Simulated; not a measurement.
# Re2O12Y2Sr4, a composed functional: a self-consistent calculation at fixed positions

Program: an electronic-structure code (development build), plane waves with its own PAW datasets. The cell is strained, with displaced atoms. It was generated, and needn't be a real material.

## Input

Lengths are in Å, energies in eV and positions fractional. Keys for the starting density, mixing and convergence are left out.

```yaml
crystal:
  lattice:
    - [-4.187916, 0.053785, 4.189124]
    - [4.225261, -0.051187, 4.226469]
    - [-0.104972, 8.460041, 0.002598]
  atoms:
    - { symbol: Re, position: [0.990191, 0.005618, 0.015858] }
    - { symbol: Re, position: [0.484009, 0.490648, 0.503531] }
    - { symbol: O, position: [0.233445, 0.735532, 0.494651] }
    - { symbol: O, position: [0.735473, 0.209129, 0.995753] }
    - { symbol: O, position: [0.975569, 0.007929, 0.245978] }
    - { symbol: O, position: [0.480405, 0.493838, 0.741809] }
    - { symbol: O, position: [0.279506, 0.754263, 0.00934] }
    - { symbol: O, position: [0.752583, 0.253424, 0.48346] }
    - { symbol: O, position: [0.008545, 0.014519, 0.746102] }
    - { symbol: O, position: [0.495014, 0.488655, 0.242431] }
    - { symbol: O, position: [0.25692, 0.227242, 0.994347] }
    - { symbol: O, position: [0.719489, 0.751806, 0.500594] }
    - { symbol: O, position: [0.264286, 0.243541, 0.514001] }
    - { symbol: O, position: [0.756514, 0.753836, 0.00542] }
    - { symbol: "Y", position: [0.005698, 0.004953, 0.476017] }
    - { symbol: "Y", position: [0.512132, 0.463718, 0.980704] }
    - { symbol: Sr, position: [0.001261, 0.473575, 0.248302] }
    - { symbol: Sr, position: [0.510679, 0.994761, 0.749524] }
    - { symbol: Sr, position: [0.964752, 0.491714, 0.730702] }
    - { symbol: Sr, position: [0.497674, 0.018783, 0.235559] }
kpoints:
  mp_grid: { grid: [3, 3, 2], shift: [0.0, 0.5, 0.0] }
magnetization:
  spin_polarized: false
scf:
  occupations: { method: fermi_dirac, width: 0.101 }
  lower_state_search: "off"
hamiltonian:
  pseudopotentials: { kind: paw }
  xc:
    exchange: { pbe: { weight: 1.0, kappa: 0.59, mu: 0.2722 } }
    correlation: pbesol
basis:
  ecutwfc: 420
```

## Result

- Free energy: -50826.6399 eV per cell, -2541.3320 eV per atom (its zero depends on the PAW datasets)
- Energy extrapolated to zero smearing: -50826.4229 eV per cell
- Valence electrons: 164
- k-points at the start of the run: 10
- Spin: not polarised

Electrons near each atom are the smooth valence density's integral over a sphere (radii in Å: Re 1.40, O 0.95, Y 1.40, Sr 1.40). The spheres may overlap, only waves up to 11 Å⁻¹ are summed, and the values aren't ionic charges.

| Atom | Electrons |
|---|---|
| Re 1 | 13.75 |
| Re 2 | 13.67 |
| O 3 | 5.66 |
| O 4 | 5.78 |
| O 5 | 5.80 |
| O 6 | 5.72 |
| O 7 | 5.58 |
| O 8 | 5.67 |
| O 9 | 5.58 |
| O 10 | 5.60 |
| O 11 | 5.69 |
| O 12 | 5.63 |
| O 13 | 5.71 |
| O 14 | 5.63 |
| Y 15 | 9.60 |
| Y 16 | 9.58 |
| Sr 17 | 7.94 |
| Sr 18 | 7.94 |
| Sr 19 | 7.94 |
| Sr 20 | 7.97 |

Long-wave Fourier components of the smooth valence density, as its integral over the cell times exp(-iG·r), in electrons:

| h k l | d, Å | Re | Im |
|---|---|---|---|
| 0 0 1 | 8.458 | -0.19 | -1.78 |
| 0 1 0 | 5.976 | 2.54 | -6.84 |
| 1 0 0 | 5.923 | -2.69 | 1.57 |
| 0 1 -1 | 4.920 | 12.2 | 2.16 |
| 1 0 1 | 4.893 | 5.22 | -0.97 |
| 0 1 1 | 4.842 | 10.7 | -4.22 |
| 1 0 -1 | 4.811 | 4.67 | 6.01 |
| 0 0 2 | 4.229 | 30.7 | -2.99 |
| 1 1 0 | 4.208 | 31.0 | 2.54 |
| 1 -1 0 | 4.205 | 31.0 | 1.53 |
| 1 -1 1 | 3.804 | 1.24 | -0.54 |
| 1 1 1 | 3.768 | 1.51 | -1.46 |
| 1 1 -1 | 3.766 | -2.00 | 2.98 |
| 1 -1 -1 | 3.729 | -1.32 | -1.52 |

This state isn't known to be the ground state.
